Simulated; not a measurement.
# EuRhAl3Sn2, PBE: a self-consistent calculation at fixed positions

Program: an electronic-structure code (development build), plane waves with its own PAW datasets. The cell is a crystal's, with a point defect. It was generated, and needn't be a real material.

## Input

Lengths are in Å, energies in eV and positions fractional. Keys for the starting density, mixing and convergence are left out.

```yaml
crystal:
  lattice:
    - [4.393451, 0.014482, 0.05086]
    - [0.014482, 4.285755, 0.046256]
    - [0.100952, 0.091815, 8.799273]
  atoms:
    - { symbol: Eu, position: [0.933596, 0.987247, 0.490442] }
    - { symbol: Rh, position: [0.000584, 0.935029, 0.023005] }
    - { symbol: Al, position: [0.990601, 0.491189, 0.140998] }
    - { symbol: Al, position: [0.47736, 0.022382, 0.1607] }
    - { symbol: Al, position: [0.491886, 0.029523, 0.837252] }
    - { symbol: Sn, position: [0.491866, 0.536065, 0.357751] }
    - { symbol: Sn, position: [0.52377, 0.452611, 0.638051] }
kpoints:
  mp_grid: { grid: [4, 4, 2], shift: [0.0, 0.0, 0.5] }
magnetization:
  spin_polarized: true
scf:
  occupations: { method: fermi_dirac }
hamiltonian:
  pseudopotentials: { kind: paw }
  xc: pbe
basis:
  ecutwfc: 420
```

## Result

- Free energy: -28830.6850 eV per cell, -4118.6693 eV per atom (its zero depends on the PAW datasets)
- Energy extrapolated to zero smearing: -28830.6076 eV per cell
- Valence electrons: 71
- k-points at the start of the run: 16
- Spin: collinear
- Total spin moment of the cell: about 6.9 μB

Electrons near each atom are the smooth valence density's integral over a sphere (radii in Å: Eu 1.40, Rh 1.40, Al 1.40, Sn 1.40). The spheres may overlap, only waves up to 11 Å⁻¹ are summed, and the values aren't ionic charges. The spin moments are the program's own, from other spheres that don't overlap.

| Atom | Electrons | Spin moment, μB |
|---|---|---|
| Eu 1 | 14.86 | 6.67 |
| Rh 2 | 16.43 | 0.00 |
| Al 3 | 2.39 | 0.00 |
| Al 4 | 2.15 | 0.00 |
| Al 5 | 1.94 | 0.00 |
| Sn 6 | 12.60 | -0.01 |
| Sn 7 | 12.53 | 0.00 |

Long-wave Fourier components of the smooth valence density, as its integral over the cell times exp(-iG·r), in electrons:

| h k l | d, Å | Re | Im |
|---|---|---|---|
| 0 0 1 | 8.796 | -12.0 | -5.35 |
| 0 0 2 | 4.398 | 20.1 | -3.88 |
| 1 0 0 | 4.393 | 2.81 | 5.93 |
| 0 1 0 | 4.285 | 5.80 | 5.18 |
| 1 0 1 | 3.966 | 12.9 | -8.80 |
| 1 0 -1 | 3.894 | 15.4 | -2.47 |
| 0 1 1 | 3.885 | 17.3 | 3.04 |
| 0 1 -1 | 3.821 | 7.69 | 5.77 |
| 1 0 2 | 3.144 | 24.5 | 1.28 |
| 0 1 2 | 3.102 | 19.1 | 3.70 |
| 1 1 0 | 3.077 | 33.6 | 8.82 |
| 1 0 -2 | 3.073 | 21.7 | 6.48 |
| 1 -1 0 | 3.058 | 33.1 | -2.72 |
| 0 1 -2 | 3.037 | 24.9 | 6.44 |

This state isn't known to be the ground state.
